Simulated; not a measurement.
# PRh2, PBE: a self-consistent calculation at fixed positions

Program: an electronic-structure code (development build), plane waves with its own PAW datasets. The cell is a known structure type with other elements put in, at an estimated volume. It was generated, and needn't be a real material.

## Input

Lengths are in Å, energies in eV and positions fractional. Keys for the starting density, mixing and convergence are left out.

```yaml
crystal:
  lattice:
    - [0.0, 2.77776, 2.77776]
    - [2.77776, 0.0, 2.77776]
    - [2.77776, 2.77776, 0.0]
  atoms:
    - { symbol: P, position: [0.0, 0.0, 0.0] }
    - { symbol: Rh, position: [0.25, 0.25, 0.25] }
    - { symbol: Rh, position: [0.75, 0.75, 0.75] }
kpoints:
  mp_grid: { grid: [6, 6, 6], shift: [0.0, 0.0, 0.0] }
magnetization:
  spin_polarized: false
scf:
  occupations: { method: fermi_dirac }
  lower_state_search: "off"
hamiltonian:
  pseudopotentials: { kind: paw }
  xc: pbe
basis:
  ecutwfc: 420
```

## Result

- Free energy: -13563.7724 eV per cell, -4521.2575 eV per atom (its zero depends on the PAW datasets)
- Energy extrapolated to zero smearing: -13563.7539 eV per cell
- Valence electrons: 39
- k-points at the start of the run: 16
- Spin: not polarised

Electrons near each atom are the smooth valence density's integral over a sphere (radii in Å: P 1.39, Rh 1.40). The spheres may overlap, only waves up to 11 Å⁻¹ are summed, and the values aren't ionic charges.

| Atom | Electrons |
|---|---|
| P 1 | 5.37 |
| Rh 2 | 16.56 |
| Rh 3 | 16.56 |

Long-wave Fourier components of the smooth valence density, as its integral over the cell times exp(-iG·r), in electrons:

| h k l | d, Å | Re | Im |
|---|---|---|---|
| 1 1 1 | 3.208 | 1.97 | 0.00 |
| 0 0 1 | 3.208 | 1.97 | 0.00 |
| 0 1 0 | 3.208 | 1.97 | 0.00 |
| 1 0 0 | 3.208 | 1.97 | 0.00 |
| 0 1 1 | 2.778 | -18.5 | 0.00 |
| 1 0 1 | 2.778 | -18.5 | 0.00 |
| 1 1 0 | 2.778 | -18.5 | 0.00 |
| 1 1 2 | 1.964 | 13.2 | 0.00 |
| 1 2 1 | 1.964 | 13.2 | 0.00 |
| 1 -1 0 | 1.964 | 13.2 | 0.00 |
| 2 1 1 | 1.964 | 13.2 | 0.00 |
| 0 1 -1 | 1.964 | 13.2 | 0.00 |
| 1 0 -1 | 1.964 | 13.2 | 0.00 |
| 0 2 1 | 1.675 | -0.16 | 0.00 |

This state isn't known to be the ground state.
